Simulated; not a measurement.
# Tm2Cu10, PBE: a self-consistent calculation at fixed positions

Program: an electronic-structure code (development build), plane waves with its own PAW datasets. The cell is a slab in vacuum. It was generated, and needn't be a real material.

## Input

Lengths are in Å, energies in eV and positions fractional. Keys for the starting density, mixing and convergence are left out.

```yaml
crystal:
  lattice:
    - [4.732824, 0.0, 0.0]
    - [-2.494885, -7.946311, 0.0]
    - [0.0, 0.0, 13.825914]
  atoms:
    - { symbol: Tm, position: [0.863282, 0.255646, 0.092151] }
    - { symbol: Tm, position: [0.552952, 0.72914, 0.273865] }
    - { symbol: Cu, position: [0.502056, 0.701428, 0.041039] }
    - { symbol: Cu, position: [0.332349, 0.172752, 0.192327] }
    - { symbol: Cu, position: [0.450701, 0.955043, 0.100635] }
    - { symbol: Cu, position: [0.168961, 0.382177, 0.242236] }
    - { symbol: Cu, position: [0.92961, 0.948248, 0.099276] }
    - { symbol: Cu, position: [0.662431, 0.38615, 0.259968] }
    - { symbol: Cu, position: [0.499355, 0.453717, 0.11033] }
    - { symbol: Cu, position: [0.211199, 0.915763, 0.262937] }
    - { symbol: Cu, position: [0.060991, 0.646904, 0.139474] }
    - { symbol: Cu, position: [0.752845, 0.060511, 0.272785] }
kpoints:
  mp_grid: { grid: [4, 3, 1], shift: [0.5, 0.0, 0.0] }
magnetization:
  spin_polarized: false
scf:
  occupations: { method: fermi_dirac }
  lower_state_search: "off"
hamiltonian:
  pseudopotentials: { kind: paw }
  xc: pbe
basis:
  ecutwfc: 420
```

## Result

- Free energy: -92068.7295 eV per cell, -7672.3941 eV per atom (its zero depends on the PAW datasets)
- Energy extrapolated to zero smearing: -92068.3074 eV per cell
- Valence electrons: 236
- k-points at the start of the run: 6
- Spin: not polarised

Electrons near each atom are the smooth valence density's integral over a sphere (radii in Å: Tm 1.40, Cu 1.40). The spheres may overlap, only waves up to 11 Å⁻¹ are summed, and the values aren't ionic charges.

| Atom | Electrons |
|---|---|
| Tm 1 | 21.05 |
| Tm 2 | 20.97 |
| Cu 3 | 18.46 |
| Cu 4 | 19.05 |
| Cu 5 | 18.77 |
| Cu 6 | 18.79 |
| Cu 7 | 18.61 |
| Cu 8 | 18.72 |
| Cu 9 | 18.75 |
| Cu 10 | 18.65 |
| Cu 11 | 18.38 |
| Cu 12 | 18.40 |

Long-wave Fourier components of the smooth valence density, as its integral over the cell times exp(-iG·r), in electrons:

| h k l | d, Å | Re | Im |
|---|---|---|---|
| 0 0 1 | 13.826 | 92.5 | -180 |
| 0 1 0 | 7.946 | 11.3 | -0.54 |
| 0 0 2 | 6.913 | -69.0 | -95.0 |
| 0 1 1 | 6.889 | -7.27 | -4.61 |
| 0 1 -1 | 6.889 | 10.5 | 14.1 |
| 0 1 2 | 5.215 | -10.4 | 18.2 |
| 0 1 -2 | 5.215 | 2.96 | 20.3 |
| 0 0 3 | 4.609 | -19.5 | 4.28 |
| 1 -1 0 | 4.556 | -0.09 | 18.0 |
| 1 0 0 | 4.516 | -28.7 | 1.94 |
| 1 -1 1 | 4.327 | 4.02 | 11.1 |
| 1 -1 -1 | 4.327 | -4.91 | 10.1 |
| 1 0 1 | 4.292 | -12.4 | 19.2 |
| 1 0 -1 | 4.292 | -5.84 | -17.2 |

This state isn't known to be the ground state.
